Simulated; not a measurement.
# Y2O4Cu2, a composed functional: a self-consistent calculation at fixed positions

Program: an electronic-structure code (development build), plane waves with its own PAW datasets. The cell is strained, with displaced atoms. It was generated, and needn't be a real material.

## Input

Lengths are in Å, energies in eV and positions fractional. Keys for the starting density, mixing and convergence are left out.

```yaml
crystal:
  lattice:
    - [1.734886, 3.021742, 0.000898]
    - [-1.756476, 3.034207, -0.012128]
    - [0.041972, -0.020892, 11.196296]
  atoms:
    - { symbol: "Y", position: [0.010526, 0.973018, 0.987834] }
    - { symbol: "Y", position: [0.034408, 0.96049, 0.502073] }
    - { symbol: O, position: [0.38875, 0.317698, 0.092784] }
    - { symbol: O, position: [0.665132, 0.703936, 0.578885] }
    - { symbol: O, position: [0.314943, 0.388607, 0.406634] }
    - { symbol: O, position: [0.612056, 0.703352, 0.900625] }
    - { symbol: Cu, position: [0.249402, 0.400575, 0.263713] }
    - { symbol: Cu, position: [0.756233, 0.584527, 0.746308] }
kpoints:
  mp_grid: { grid: [6, 6, 2], shift: [0.0, 0.5, 0.0] }
magnetization:
  spin_polarized: false
scf:
  occupations: { method: fermi_dirac }
  lower_state_search: "off"
hamiltonian:
  pseudopotentials: { kind: paw }
  xc: { exchange: b88, correlation: pbe }
basis:
  ecutwfc: 420
```

## Result

- Free energy: -23274.2913 eV per cell, -2909.2864 eV per atom (its zero depends on the PAW datasets)
- Energy extrapolated to zero smearing: -23274.2912 eV per cell
- Valence electrons: 84
- k-points at the start of the run: 36
- Spin: not polarised

Electrons near each atom are the smooth valence density's integral over a sphere (radii in Å: Y 1.40, O 0.95, Cu 1.40). The spheres may overlap, only waves up to 11 Å⁻¹ are summed, and the values aren't ionic charges.

| Atom | Electrons |
|---|---|
| Y 1 | 9.15 |
| Y 2 | 9.36 |
| O 3 | 5.69 |
| O 4 | 5.79 |
| O 5 | 5.93 |
| O 6 | 5.80 |
| Cu 7 | 19.44 |
| Cu 8 | 18.93 |

Long-wave Fourier components of the smooth valence density, as the integral over the cell of the density times exp(-iG·r), in electrons:

| h k l | d, Å | Re | Im |
|---|---|---|---|
| 0 0 1 | 11.196 | -2.45 | 0.66 |
| 0 0 2 | 5.598 | -8.39 | 3.86 |
| 0 0 3 | 3.732 | 3.06 | 1.16 |
| 0 1 0 | 3.034 | -22.0 | 2.75 |
| 1 1 0 | 3.028 | -13.3 | 1.47 |
| 1 0 0 | 3.015 | -0.01 | -1.72 |
| 0 1 -1 | 2.934 | 26.8 | -2.39 |
| 1 1 -1 | 2.926 | -30.1 | -0.75 |
| 0 1 1 | 2.922 | -21.3 | 0.09 |
| 1 1 1 | 2.920 | 34.4 | -0.78 |
| 1 0 1 | 2.915 | -37.9 | 2.39 |
| 1 0 -1 | 2.908 | 33.7 | 0.91 |
| 0 0 4 | 2.799 | 25.9 | -3.69 |
| 0 1 -2 | 2.677 | 28.7 | 6.09 |

This state isn't known to be the ground state.
